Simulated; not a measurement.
# Co2Sb2Se2Fe, PBE +U: a self-consistent calculation at fixed positions

Program: an electronic-structure code (development build), plane waves with its own PAW datasets. The cell is a crystal's, with a point defect. It was generated, and needn't be a real material.

## Input

Lengths are in Å, energies in eV and positions fractional. Keys for the starting density, mixing and convergence are left out.

```yaml
crystal:
  lattice:
    - [5.202033, 0.063631, 0.01976]
    - [0.076414, 6.248096, -0.046917]
    - [0.014631, -0.028926, 3.838328]
  atoms:
    - { symbol: Co, position: [0.245732, 0.961083, 0.015378], spin: 3.0 }
    - { symbol: Co, position: [0.711562, 0.493642, 0.547582], spin: 3.0 }
    - { symbol: Sb, position: [0.021137, 0.371105, 0.082185] }
    - { symbol: Sb, position: [0.940871, 0.875042, 0.423435] }
    - { symbol: Se, position: [0.392267, 0.603175, 0.027913] }
    - { symbol: Se, position: [0.512221, 0.094837, 0.52207] }
    - { symbol: Fe, position: [0.643291, 0.274698, 0.999516], spin: 4.0 }
kpoints:
  mp_grid: { grid: [4, 3, 5], shift: [0.5, 0.0, 0.5] }
magnetization:
  spin_polarized: true
scf:
  occupations: { method: fermi_dirac, width: 0.085 }
  lower_state_search: "off"
hamiltonian:
  pseudopotentials: { kind: paw }
  xc: pbe
  hubbard:
    projectors: all-electron-ortho-atomic
    sites:
      - { species: Co, l: d, u_eff: 2.93 }
      - { species: Fe, l: d, u_eff: 4.16 }
total_charge: 1
basis:
  ecutwfc: 420
```

## Result

- Free energy: -38644.9284 eV per cell, -5520.7041 eV per atom (its zero depends on the PAW datasets)
- Energy extrapolated to zero smearing: -38644.9089 eV per cell
- Valence electrons: 111
- k-points at the start of the run: 30
- Spin: collinear
- Total spin moment of the cell: about 5.8 μB

Electrons near each atom are the smooth valence density's integral over a sphere (radii in Å: Co 1.39, Sb 1.40, Se 1.40, Fe 1.40). The spheres may overlap, only waves up to 11 Å⁻¹ are summed, and the values aren't ionic charges. The spin moments are the program's own, from other spheres that don't overlap.

| Atom | Electrons | Spin moment, μB |
|---|---|---|
| Co 1 | 16.77 | 1.34 |
| Co 2 | 16.70 | 1.70 |
| Sb 3 | 13.48 | -0.04 |
| Sb 4 | 13.10 | -0.06 |
| Se 5 | 15.20 | 0.01 |
| Se 6 | 15.30 | 0.04 |
| Fe 7 | 16.35 | 2.66 |

Long-wave Fourier components of the smooth valence density, as its integral over the cell times exp(-iG·r), in electrons:

| h k l | d, Å | Re | Im |
|---|---|---|---|
| 0 1 0 | 6.246 | -2.07 | -10.8 |
| 1 0 0 | 5.201 | -13.0 | 5.80 |
| 1 1 0 | 4.046 | 17.9 | -9.69 |
| 1 -1 0 | 3.949 | -13.3 | -26.9 |
| 0 0 1 | 3.838 | 13.1 | -7.67 |
| 0 1 -1 | 3.292 | -8.93 | -4.84 |
| 0 1 1 | 3.248 | -4.20 | -8.97 |
| 0 2 0 | 3.123 | 19.7 | 7.92 |
| 1 0 1 | 3.100 | -6.49 | -36.5 |
| 1 0 -1 | 3.076 | 4.24 | -17.7 |
| 1 1 -1 | 2.790 | 17.0 | -11.9 |
| 1 1 1 | 2.779 | 21.5 | -13.1 |
| 1 -1 1 | 2.774 | -5.31 | 13.3 |
| 1 -1 -1 | 2.731 | -18.1 | 16.8 |

This state isn't known to be the ground state.
